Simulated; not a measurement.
# SrMg2As2, PBE: a self-consistent calculation at fixed positions

Program: an electronic-structure code (development build), plane waves with its own PAW datasets. The cell is a known structure type with other elements put in, at an estimated volume. It was generated, and needn't be a real material.

## Input

Lengths are in Å, energies in eV and positions fractional. Keys for the starting density, mixing and convergence are left out.

```yaml
crystal:
  lattice:
    - [2.237904, 3.876162, 0.0]
    - [-2.237904, 3.876162, 0.0]
    - [0.0, 0.0, 7.353112]
  atoms:
    - { symbol: Sr, position: [0.0, 0.0, 0.0] }
    - { symbol: Mg, position: [0.3333, 0.3334, 0.6342] }
    - { symbol: Mg, position: [0.6667, 0.6666, 0.3658] }
    - { symbol: As, position: [0.3333, 0.3334, 0.2507] }
    - { symbol: As, position: [0.6667, 0.6666, 0.7493] }
kpoints:
  mp_grid: { grid: [5, 5, 3], shift: [0.0, 0.0, 0.5] }
magnetization:
  spin_polarized: false
scf:
  occupations: { method: fermi_dirac }
  lower_state_search: "off"
hamiltonian:
  pseudopotentials: { kind: paw }
  xc: pbe
basis:
  ecutwfc: 420
```

## Result

- Free energy: -17108.8814 eV per cell, -3421.7763 eV per atom (its zero depends on the PAW datasets)
- Energy extrapolated to zero smearing: -17108.8813 eV per cell
- Valence electrons: 60
- k-points at the start of the run: 24
- Spin: not polarised

Electrons near each atom are the smooth valence density's integral over a sphere (radii in Å: Sr 1.40, Mg 1.40, As 1.40). The spheres may overlap, only waves up to 11 Å⁻¹ are summed, and the values aren't ionic charges.

| Atom | Electrons |
|---|---|
| Sr 1 | 8.06 |
| Mg 2 | 8.91 |
| Mg 3 | 8.91 |
| As 4 | 14.16 |
| As 5 | 14.16 |

Long-wave Fourier components of the smooth valence density, as its integral over the cell times exp(-iG·r), in electrons:

| h k l | d, Å | Re | Im |
|---|---|---|---|
| 0 0 1 | 7.353 | -3.90 | 0.00 |
| 0 1 0 | 3.876 | -13.6 | 0.00 |
| 1 0 0 | 3.876 | -13.6 | 0.00 |
| 1 1 0 | 3.876 | -13.6 | 0.00 |
| 0 0 2 | 3.677 | -18.9 | 0.00 |
| 0 1 1 | 3.429 | 0.95 | 0.00 |
| 0 1 -1 | 3.429 | 19.8 | 0.00 |
| 1 0 1 | 3.429 | 0.94 | 0.00 |
| 1 0 -1 | 3.429 | 19.8 | 0.00 |
| 1 1 1 | 3.429 | 19.8 | 0.00 |
| 1 1 -1 | 3.429 | 0.94 | 0.00 |
| 0 1 2 | 2.667 | 2.62 | 0.00 |
| 0 1 -2 | 2.667 | 25.4 | 0.00 |
| 1 0 2 | 2.667 | 2.61 | 0.00 |

This state isn't known to be the ground state.
